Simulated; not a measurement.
# Zn2F4, PBE: a self-consistent calculation at fixed positions

Program: an electronic-structure code (development build), plane waves with its own PAW datasets. The cell is strained, with displaced atoms. It was generated, and needn't be a real material.

## Input

Lengths are in Å, energies in eV and positions fractional. Keys for the starting density, mixing and convergence are left out.

```yaml
crystal:
  lattice:
    - [4.664071, -0.022415, 0.028645]
    - [-0.022415, 4.671975, -0.025229]
    - [0.01908, -0.016805, 3.118341]
  atoms:
    - { symbol: Zn, position: [0.986102, 0.018152, 0.981296] }
    - { symbol: Zn, position: [0.480962, 0.504742, 0.472392] }
    - { symbol: F, position: [0.318558, 0.303259, 0.017534] }
    - { symbol: F, position: [0.21043, 0.773794, 0.48169] }
    - { symbol: F, position: [0.686332, 0.68131, 0.016757] }
    - { symbol: F, position: [0.797555, 0.203433, 0.504559] }
kpoints:
  mp_grid: { grid: [4, 4, 6], shift: [0.5, 0.5, 0.5] }
magnetization:
  spin_polarized: false
scf:
  occupations: { method: gaussian, width: 0.0881 }
  lower_state_search: "off"
hamiltonian:
  pseudopotentials: { kind: paw }
  xc: pbe
basis:
  ecutwfc: 420
```

## Result

- Free energy: -9873.4442 eV per cell, -1645.5740 eV per atom (its zero depends on the PAW datasets)
- Energy extrapolated to zero smearing: -9873.4442 eV per cell
- Valence electrons: 52
- k-points at the start of the run: 48
- Spin: not polarised

Electrons near each atom are the smooth valence density's integral over a sphere (radii in Å: Zn 1.40, F 0.96). The spheres may overlap, only waves up to 11 Å⁻¹ are summed, and the values aren't ionic charges.

| Atom | Electrons |
|---|---|
| Zn 1 | 11.37 |
| Zn 2 | 12.32 |
| F 3 | 6.77 |
| F 4 | 6.76 |
| F 5 | 6.75 |
| F 6 | 6.74 |

Long-wave Fourier components of the smooth valence density, as its integral over the cell times exp(-iG·r), in electrons:

| h k l | d, Å | Re | Im |
|---|---|---|---|
| 0 1 0 | 4.672 | -2.07 | -0.82 |
| 1 0 0 | 4.664 | -1.70 | -0.34 |
| 1 -1 0 | 3.316 | 18.6 | 3.30 |
| 1 1 0 | 3.285 | 20.8 | 0.81 |
| 0 0 1 | 3.118 | 0.03 | -2.17 |
| 1 0 1 | 2.607 | 7.57 | 4.28 |
| 0 1 -1 | 2.606 | 8.56 | -4.02 |
| 0 1 1 | 2.581 | 10.1 | 1.18 |
| 1 0 -1 | 2.578 | 9.43 | -0.88 |
| 0 2 0 | 2.336 | -0.55 | -3.93 |
| 2 0 0 | 2.332 | 0.12 | 3.59 |
| 1 -1 1 | 2.290 | 16.7 | -2.00 |
| 1 1 1 | 2.263 | -15.0 | -1.54 |
| 1 1 -1 | 2.260 | -15.3 | -1.36 |

This state isn't known to be the ground state.
